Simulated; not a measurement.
# O8Mg2Na4Si2, PBE: a self-consistent calculation at fixed positions

Program: an electronic-structure code (development build), plane waves with its own PAW datasets. The cell is strained, with displaced atoms. It was generated, and needn't be a real material.

## Input

Lengths are in Å, energies in eV and positions fractional. Keys for the starting density, mixing and convergence are left out.

```yaml
crystal:
  lattice:
    - [7.241692, -0.000989, -0.002618]
    - [-0.000773, 5.659494, 0.012014]
    - [0.000876, 0.011523, 5.435757]
  atoms:
    - { symbol: O, position: [0.720922, 0.597154, 0.432915] }
    - { symbol: O, position: [0.214631, 0.403651, 0.932549] }
    - { symbol: O, position: [0.273254, 0.722925, 0.313189] }
    - { symbol: O, position: [0.778373, 0.277589, 0.817568] }
    - { symbol: Mg, position: [0.001051, 0.183083, 0.001272] }
    - { symbol: Mg, position: [0.507444, 0.813681, 0.499513] }
    - { symbol: O, position: [0.935649, 0.204424, 0.361184] }
    - { symbol: O, position: [0.441544, 0.787408, 0.856026] }
    - { symbol: O, position: [0.56011, 0.161167, 0.428761] }
    - { symbol: O, position: [0.059251, 0.847254, 0.925846] }
    - { symbol: Na, position: [0.490701, 0.191696, 0.988921] }
    - { symbol: Na, position: [0.996091, 0.816848, 0.491487] }
    - { symbol: Na, position: [0.751552, 0.669667, 0.988999] }
    - { symbol: Na, position: [0.247792, 0.327585, 0.482322] }
    - { symbol: Si, position: [0.246913, 0.68263, 0.010762] }
    - { symbol: Si, position: [0.751108, 0.318368, 0.509954] }
kpoints:
  mp_grid: { grid: [3, 3, 4], shift: [0.0, 0.5, 0.0] }
magnetization:
  spin_polarized: false
scf:
  occupations: { method: fermi_dirac }
  lower_state_search: "off"
hamiltonian:
  pseudopotentials: { kind: paw }
  xc: pbe
basis:
  ecutwfc: 420
```

## Result

- Free energy: -15623.3568 eV per cell, -976.4598 eV per atom (its zero depends on the PAW datasets)
- Energy extrapolated to zero smearing: -15623.3568 eV per cell
- Valence electrons: 112
- k-points at the start of the run: 19
- Spin: not polarised

Electrons near each atom are the smooth valence density's integral over a sphere (radii in Å: O 0.95, Mg 1.40, Na 1.40, Si 1.40). The spheres may overlap, only waves up to 11 Å⁻¹ are summed, and the values aren't ionic charges.

| Atom | Electrons |
|---|---|
| O 1 | 5.82 |
| O 2 | 5.81 |
| O 3 | 5.80 |
| O 4 | 5.79 |
| Mg 5 | 9.64 |
| Mg 6 | 9.53 |
| O 7 | 5.79 |
| O 8 | 5.75 |
| O 9 | 5.77 |
| O 10 | 5.77 |
| Na 11 | 8.36 |
| Na 12 | 8.39 |
| Na 13 | 8.30 |
| Na 14 | 8.29 |
| Si 15 | 6.24 |
| Si 16 | 6.38 |

Long-wave Fourier components of the smooth valence density, as the integral over the cell of the density times exp(-iG·r), in electrons:

| h k l | d, Å | Re | Im |
|---|---|---|---|
| 1 0 0 | 7.242 | 0.64 | 0.34 |
| 0 1 0 | 5.660 | 1.25 | -0.23 |
| 0 0 1 | 5.436 | -0.02 | -0.13 |
| 1 -1 0 | 4.460 | -0.49 | 5.20 |
| 1 1 0 | 4.459 | 1.86 | -5.27 |
| 1 0 -1 | 4.348 | 8.65 | 0.42 |
| 1 0 1 | 4.347 | 4.45 | -3.28 |
| 0 1 1 | 3.929 | -0.36 | -7.37 |
| 0 1 -1 | 3.912 | -0.42 | -7.55 |
| 2 0 0 | 3.621 | 8.23 | -0.30 |
| 1 -1 -1 | 3.454 | 1.58 | -0.90 |
| 1 1 1 | 3.453 | 2.87 | -2.53 |
| 1 -1 1 | 3.442 | 2.47 | -2.84 |
| 1 1 -1 | 3.442 | 1.30 | -0.98 |

This state isn't known to be the ground state.
